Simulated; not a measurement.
# IrGa, r2SCAN: a self-consistent calculation at fixed positions

Program: an electronic-structure code (development build), plane waves with its own PAW datasets. The cell matches entry 1523837 of the Crystallography Open Database, at 1.016 times its volume per atom.

## Input

Lengths are in Å, energies in eV and positions fractional. Keys for the starting density, mixing and convergence are left out.

```yaml
crystal:
  lattice:
    - [3.020047, 0.0, 0.0]
    - [0.0, 3.020047, 0.0]
    - [0.0, 0.0, 3.020047]
  atoms:
    - { symbol: Ir, position: [0.5, 0.5, 0.5] }
    - { symbol: Ga, position: [0.0, 0.0, 0.0] }
kpoints:
  mp_grid: { grid: [6, 6, 6], shift: [0.0, 0.0, 0.0] }
magnetization:
  spin_polarized: false
scf:
  occupations: { method: fermi_dirac }
  lower_state_search: "off"
hamiltonian:
  pseudopotentials: { kind: paw }
  xc: r2scan
basis:
  ecutwfc: 500
```

## Result

- Free energy: -15739.8564 eV per cell, -7869.9282 eV per atom (its zero depends on the PAW datasets)
- Energy extrapolated to zero smearing: -15739.8426 eV per cell
- Valence electrons: 30
- k-points at the start of the run: 20
- Spin: not polarised

Electrons near each atom are the smooth valence density's integral over a sphere (radii in Å: Ir 1.40, Ga 1.40). The spheres may overlap, only waves up to 11 Å⁻¹ are summed, and the values aren't ionic charges.

| Atom | Electrons |
|---|---|
| Ir 1 | 16.25 |
| Ga 2 | 12.51 |

Long-wave Fourier components of the smooth valence density, as its integral over the cell times exp(-iG·r), in electrons:

| h k l | d, Å | Re | Im |
|---|---|---|---|
| 0 0 1 | 3.020 | -0.95 | 0.00 |
| 0 1 0 | 3.020 | -0.95 | 0.00 |
| 1 0 0 | 3.020 | -0.95 | 0.00 |
| 0 1 1 | 2.135 | 13.7 | 0.00 |
| 0 1 -1 | 2.135 | 13.7 | 0.00 |
| 1 0 1 | 2.135 | 13.7 | 0.00 |
| 1 0 -1 | 2.135 | 13.7 | 0.00 |
| 1 1 0 | 2.135 | 13.7 | 0.00 |
| 1 -1 0 | 2.135 | 13.7 | 0.00 |
| 1 1 1 | 1.744 | 1.90 | 0.00 |
| 1 1 -1 | 1.744 | 1.90 | 0.00 |
| 1 -1 1 | 1.744 | 1.90 | 0.00 |
| 1 -1 -1 | 1.744 | 1.90 | 0.00 |
| 0 0 2 | 1.510 | 8.34 | 0.00 |

This state isn't known to be the ground state.
